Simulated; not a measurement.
# V2F6, a composed functional: a self-consistent calculation at fixed positions

Program: an electronic-structure code (development build), plane waves with its own PAW datasets. The cell is a known structure type with other elements put in, at an estimated volume. It was generated, and needn't be a real material.

## Input

Lengths are in Å, energies in eV and positions fractional. Keys for the starting density, mixing and convergence are left out.

```yaml
crystal:
  lattice:
    - [0.0, 3.80563515, 3.80563515]
    - [3.80563515, 0.0, 3.80563515]
    - [3.80563515, 3.80563515, 0.0]
  atoms:
    - { symbol: V, position: [0.0, 0.0, 0.0] }
    - { symbol: V, position: [0.5, 0.5, 0.5] }
    - { symbol: F, position: [0.724, 0.276, 0.276] }
    - { symbol: F, position: [0.276, 0.724, 0.276] }
    - { symbol: F, position: [0.276, 0.724, 0.724] }
    - { symbol: F, position: [0.724, 0.276, 0.724] }
    - { symbol: F, position: [0.276, 0.276, 0.724] }
    - { symbol: F, position: [0.724, 0.724, 0.276] }
kpoints:
  mp_grid: { grid: [4, 4, 4], shift: [0.0, 0.0, 0.0] }
magnetization:
  spin_polarized: false
scf:
  occupations: { method: gaussian, width: 0.0966 }
  lower_state_search: "off"
hamiltonian:
  pseudopotentials: { kind: paw }
  xc: { exchange: { b88: 0.56, rpw86: 0.44 }, correlation: vwn5 }
basis:
  ecutwfc: 420
```

## Result

- Free energy: -10832.1339 eV per cell, -1354.0167 eV per atom (its zero depends on the PAW datasets)
- Energy extrapolated to zero smearing: -10832.1077 eV per cell
- Valence electrons: 68
- k-points at the start of the run: 8
- Spin: not polarised

Electrons near each atom are the smooth valence density's integral over a sphere (radii in Å: V 1.40, F 0.96). The spheres may overlap, only waves up to 11 Å⁻¹ are summed, and the values aren't ionic charges.

| Atom | Electrons |
|---|---|
| V 1 | 12.00 |
| V 2 | 16.54 |
| F 3 | 6.84 |
| F 4 | 6.84 |
| F 5 | 6.84 |
| F 6 | 6.84 |
| F 7 | 6.84 |
| F 8 | 6.84 |

Long-wave Fourier components of the smooth valence density, as the integral over the cell of the density times exp(-iG·r), in electrons:

| h k l | d, Å | Re | Im |
|---|---|---|---|
| 1 1 1 | 4.394 | -6.05 | 0.00 |
| 0 0 1 | 4.394 | -6.05 | 0.00 |
| 0 1 0 | 4.394 | -6.05 | 0.00 |
| 1 0 0 | 4.394 | -6.05 | 0.00 |
| 0 1 1 | 3.806 | 31.6 | 0.00 |
| 1 0 1 | 3.806 | 31.6 | 0.00 |
| 1 1 0 | 3.806 | 31.6 | 0.00 |
| 1 1 2 | 2.691 | 6.01 | 0.00 |
| 1 -1 0 | 2.691 | 6.01 | 0.00 |
| 0 1 -1 | 2.691 | 6.01 | 0.00 |
| 1 0 -1 | 2.691 | 6.01 | 0.00 |
| 1 2 1 | 2.691 | 6.01 | 0.00 |
| 2 1 1 | 2.691 | 6.01 | 0.00 |
| 0 2 1 | 2.295 | 1.45 | 0.00 |

This state isn't known to be the ground state.
